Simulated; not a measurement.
# F8Os2Ba2, r2SCAN: a self-consistent calculation at fixed positions

Program: an electronic-structure code (development build), plane waves with its own PAW datasets. The cell is a known structure type with other elements put in, then strained and with its atoms displaced. It was generated, and needn't be a real material.

## Input

Lengths are in Å, energies in eV and positions fractional. Keys for the starting density, mixing and convergence are left out.

```yaml
crystal:
  lattice:
    - [-5.807965, 0.037575, -0.008567]
    - [0.006226, -0.007306, 4.337886]
    - [-0.044783, 7.572051, 2.156128]
  atoms:
    - { symbol: F, position: [0.957316, 0.034907, 0.85953] }
    - { symbol: F, position: [0.456802, 0.87853, 0.127587] }
    - { symbol: F, position: [0.292363, 0.723598, 0.634196] }
    - { symbol: F, position: [0.784443, 0.360044, 0.331186] }
    - { symbol: Os, position: [0.006659, 0.572007, 0.850355] }
    - { symbol: Os, position: [0.507327, 0.396932, 0.152806] }
    - { symbol: Ba, position: [0.547152, 0.061014, 0.694654] }
    - { symbol: Ba, position: [0.089912, 0.865332, 0.293994] }
    - { symbol: F, position: [0.788905, 0.698429, 0.624772] }
    - { symbol: F, position: [0.302816, 0.290763, 0.380859] }
    - { symbol: F, position: [0.178716, 0.469113, 0.105736] }
    - { symbol: F, position: [0.644252, 0.512984, 0.917096] }
kpoints:
  mp_grid: { grid: [3, 4, 3], shift: [0.5, 0.0, 0.0] }
magnetization:
  spin_polarized: false
scf:
  occupations: { method: fermi_dirac }
  lower_state_search: "off"
hamiltonian:
  pseudopotentials: { kind: paw }
  xc: r2scan
basis:
  ecutwfc: 500
```

## Result

- Free energy: -41204.6474 eV per cell, -3433.7206 eV per atom (its zero depends on the PAW datasets)
- Energy extrapolated to zero smearing: -41204.6267 eV per cell
- Valence electrons: 108
- k-points at the start of the run: 19
- Spin: not polarised

Electrons near each atom are the smooth valence density's integral over a sphere (radii in Å: F 0.96, Os 1.40, Ba 1.40). The spheres may overlap, only waves up to 11 Å⁻¹ are summed, and the values aren't ionic charges.

| Atom | Electrons |
|---|---|
| F 1 | 6.74 |
| F 2 | 6.75 |
| F 3 | 6.75 |
| F 4 | 6.72 |
| Os 5 | 14.57 |
| Os 6 | 15.04 |
| Ba 7 | 7.47 |
| Ba 8 | 7.38 |
| F 9 | 6.77 |
| F 10 | 6.79 |
| F 11 | 6.82 |
| F 12 | 6.81 |

Long-wave Fourier components of the smooth valence density, as its integral over the cell times exp(-iG·r), in electrons:

| h k l | d, Å | Re | Im |
|---|---|---|---|
| 0 0 1 | 7.575 | 14.3 | -1.46 |
| 1 0 0 | 5.808 | -2.88 | -2.19 |
| 1 0 1 | 4.638 | -10.8 | 16.3 |
| 1 0 -1 | 4.581 | 10.8 | -14.1 |
| 0 1 0 | 4.174 | -21.4 | 3.50 |
| 0 1 1 | 4.167 | -30.1 | 3.62 |
| 0 0 2 | 3.788 | -15.3 | -2.05 |
| 1 -1 0 | 3.400 | -2.34 | -12.1 |
| 1 1 1 | 3.387 | 3.02 | -8.56 |
| 1 -1 -1 | 3.384 | 3.05 | 9.64 |
| 1 1 0 | 3.379 | 1.45 | 7.02 |
| 0 1 -1 | 3.296 | 7.08 | -5.49 |
| 0 1 2 | 3.285 | 8.66 | -1.29 |
| 1 0 2 | 3.191 | -10.7 | 25.9 |

This state isn't known to be the ground state.
